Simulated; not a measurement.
# PtCoCl6, PBEsol with spin-orbit coupling: a self-consistent calculation at fixed positions

Program: an electronic-structure code (development build), plane waves with its own PAW datasets. The cell is a known structure type with other elements put in, at an estimated volume. It was generated, and needn't be a real material.

## Input

Lengths are in Å, energies in eV and positions fractional. Keys for the starting density, mixing and convergence are left out.

```yaml
crystal:
  lattice:
    - [6.276723, 0.0, 0.0]
    - [-3.138362, 5.435806, 0.0]
    - [0.0, -3.623866, 5.778766]
  atoms:
    - { symbol: Pt, position: [0.0, 0.0, 0.0] }
    - { symbol: Co, position: [0.5, 0.0, 0.5] }
    - { symbol: Cl, position: [0.236, 0.876, 0.751] }
    - { symbol: Cl, position: [0.875, 0.111, 0.751] }
    - { symbol: Cl, position: [0.64, 0.515, 0.751] }
    - { symbol: Cl, position: [0.764, 0.124, 0.249] }
    - { symbol: Cl, position: [0.125, 0.889, 0.249] }
    - { symbol: Cl, position: [0.36, 0.485, 0.249] }
kpoints:
  mp_grid: { grid: [4, 4, 3], shift: [0.0, 0.0, 0.5] }
magnetization:
  noncollinear: true
  spin_orbit: true
scf:
  occupations: { method: fermi_dirac }
hamiltonian:
  pseudopotentials: { kind: paw_fr }
  xc: pbesol
basis:
  ecutwfc: 420
```

## Result

- Free energy: -23877.9100 eV per cell, -2984.7388 eV per atom (its zero depends on the PAW datasets)
- Energy extrapolated to zero smearing: -23877.7629 eV per cell
- Valence electrons: 77
- k-points at the start of the run: 26
- Spin: spinor wavefunctions, with every site's spin moment under 0.01 μB

Electrons near each atom are the smooth valence density's integral over a sphere (radii in Å: Pt 1.40, Co 1.39, Cl 1.28). The spheres may overlap, only waves up to 11 Å⁻¹ are summed, and the values aren't ionic charges.

| Atom | Electrons |
|---|---|
| Pt 1 | 16.98 |
| Co 2 | 16.07 |
| Cl 3 | 6.15 |
| Cl 4 | 6.15 |
| Cl 5 | 6.15 |
| Cl 6 | 6.15 |
| Cl 7 | 6.15 |
| Cl 8 | 6.15 |

Long-wave Fourier components of the smooth valence density, as its integral over the cell times exp(-iG·r), in electrons:

| h k l | d, Å | Re | Im |
|---|---|---|---|
| 0 0 1 | 5.779 | 0.22 | 0.00 |
| 0 1 -1 | 5.187 | 1.51 | 0.00 |
| 1 0 0 | 5.187 | 1.51 | 0.00 |
| 1 -1 0 | 5.187 | 1.51 | 0.00 |
| 0 1 0 | 4.605 | 33.5 | 0.00 |
| 1 0 -1 | 4.605 | 33.5 | 0.00 |
| 1 -1 1 | 4.605 | 33.5 | 0.00 |
| 1 0 1 | 3.389 | 20.9 | 0.00 |
| 0 1 -2 | 3.389 | 20.9 | 0.00 |
| 1 -1 -1 | 3.389 | 20.9 | 0.00 |
| 1 1 -1 | 3.138 | 13.8 | 0.00 |
| 1 -2 1 | 3.138 | 13.8 | 0.00 |
| 2 -1 0 | 3.138 | 13.8 | 0.00 |
| 0 1 1 | 2.923 | -2.88 | 0.00 |

A later search on this cell and these settings reached a state 99 meV per atom lower, so the state above isn't the ground state.
